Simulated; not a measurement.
# Li8O16Ga8, LDA: a self-consistent calculation at fixed positions

Program: an electronic-structure code (development build), plane waves with its own PAW datasets. The cell is a slab in vacuum. It was generated, and needn't be a real material.

## Input

Lengths are in Å, energies in eV and positions fractional. Keys for the starting density, mixing and convergence are left out.

```yaml
crystal:
  lattice:
    - [5.432348, 0.0, 0.0]
    - [0.033697, -4.941384, 0.0]
    - [0.0, 0.0, 24.772243]
  atoms:
    - { symbol: Li, position: [0.458477, 0.542338, 0.228835] }
    - { symbol: Li, position: [0.472265, 0.633824, 0.482448] }
    - { symbol: Li, position: [0.610284, 0.056157, 0.164446] }
    - { symbol: Li, position: [0.632347, 0.089519, 0.416419] }
    - { symbol: Li, position: [0.08512, 0.016015, 0.093775] }
    - { symbol: Li, position: [0.113698, 0.087549, 0.352179] }
    - { symbol: Li, position: [0.905106, 0.45325, 0.03825] }
    - { symbol: Li, position: [0.941073, 0.547974, 0.288571] }
    - { symbol: O, position: [0.102674, 0.414193, 0.227172] }
    - { symbol: O, position: [0.109815, 0.474241, 0.478979] }
    - { symbol: O, position: [0.925984, 0.898519, 0.163082] }
    - { symbol: O, position: [0.97371, 0.977344, 0.426238] }
    - { symbol: O, position: [0.447083, 0.900086, 0.095152] }
    - { symbol: O, position: [0.442382, 0.948303, 0.350891] }
    - { symbol: O, position: [0.583069, 0.361516, 0.037628] }
    - { symbol: O, position: [0.580045, 0.444217, 0.297668] }
    - { symbol: Ga, position: [0.099127, 0.083966, 0.227199] }
    - { symbol: Ga, position: [0.149768, 0.082959, 0.482036] }
    - { symbol: Ga, position: [0.901559, 0.513952, 0.164876] }
    - { symbol: Ga, position: [0.962269, 0.600112, 0.413931] }
    - { symbol: Ga, position: [0.442877, 0.551247, 0.091109] }
    - { symbol: Ga, position: [0.408879, 0.584828, 0.352719] }
    - { symbol: Ga, position: [0.571053, 0.037936, 0.032473] }
    - { symbol: Ga, position: [0.614269, 0.071441, 0.293525] }
    - { symbol: O, position: [0.410366, 0.988929, 0.231468] }
    - { symbol: O, position: [0.467128, 0.016265, 0.490275] }
    - { symbol: O, position: [0.608401, 0.403394, 0.158895] }
    - { symbol: O, position: [0.641149, 0.503366, 0.420461] }
    - { symbol: O, position: [0.061067, 0.426715, 0.095801] }
    - { symbol: O, position: [0.131923, 0.444897, 0.353418] }
    - { symbol: O, position: [0.890321, 0.916258, 0.03595] }
    - { symbol: O, position: [0.941445, 0.956623, 0.290961] }
kpoints:
  mp_grid: { grid: [4, 4, 1], shift: [0.0, 0.5, 0.0] }
magnetization:
  spin_polarized: false
scf:
  occupations: { method: methfessel_paxton, width: 0.0117 }
  lower_state_search: "off"
hamiltonian:
  pseudopotentials: { kind: paw }
  xc: lda
basis:
  ecutwfc: 420
```

## Result

- Free energy: -40168.3024 eV per cell, -1255.2595 eV per atom (its zero depends on the PAW datasets)
- Energy extrapolated to zero smearing: -40168.3024 eV per cell
- Valence electrons: 224
- k-points at the start of the run: 8
- Spin: not polarised

Electrons near each atom are the smooth valence density's integral over a sphere (radii in Å: Li 1.40, O 0.95, Ga 1.40). The spheres may overlap, only waves up to 11 Å⁻¹ are summed, and the values aren't ionic charges.

| Atom | Electrons |
|---|---|
| Li 1 | 3.41 |
| Li 2 | 3.38 |
| Li 3 | 4.27 |
| Li 4 | 3.41 |
| Li 5 | 3.66 |
| Li 6 | 4.22 |
| Li 7 | 4.19 |
| Li 8 | 3.70 |
| O 9 | 5.84 |
| O 10 | 5.61 |
| O 11 | 5.64 |
| O 12 | 5.74 |
| O 13 | 5.77 |
| O 14 | 5.77 |
| O 15 | 5.91 |
| O 16 | 5.77 |
| Ga 17 | 13.94 |
| Ga 18 | 13.09 |
| Ga 19 | 13.33 |
| Ga 20 | 13.15 |
| Ga 21 | 13.13 |
| Ga 22 | 13.87 |
| Ga 23 | 13.75 |
| Ga 24 | 13.30 |
| O 25 | 5.74 |
| O 26 | 5.61 |
| O 27 | 5.79 |
| O 28 | 5.66 |
| O 29 | 5.64 |
| O 30 | 5.84 |
| O 31 | 5.57 |
| O 32 | 5.70 |

Long-wave Fourier components of the smooth valence density, as its integral over the cell times exp(-iG·r), in electrons:

| h k l | d, Å | Re | Im |
|---|---|---|---|
| 0 0 1 | 24.772 | -7.58 | -139 |
| 0 0 2 | 12.386 | 6.29 | 0.96 |
| 0 0 3 | 8.257 | -3.00 | -45.7 |
| 0 0 4 | 6.193 | 7.31 | -7.20 |
| 1 0 0 | 5.432 | -3.23 | -1.16 |
| 1 0 1 | 5.306 | -14.6 | 20.1 |
| 1 0 -1 | 5.306 | -16.5 | 21.1 |
| 1 0 2 | 4.975 | 1.52 | -0.58 |
| 1 0 -2 | 4.975 | -12.7 | -2.30 |
| 0 0 5 | 4.954 | -10.5 | -29.5 |
| 0 1 0 | 4.941 | 1.77 | -7.01 |
| 0 1 1 | 4.846 | -4.97 | 0.45 |
| 0 1 -1 | 4.846 | 3.43 | -7.25 |
| 0 1 2 | 4.590 | -4.16 | 5.57 |

This state isn't known to be the ground state.
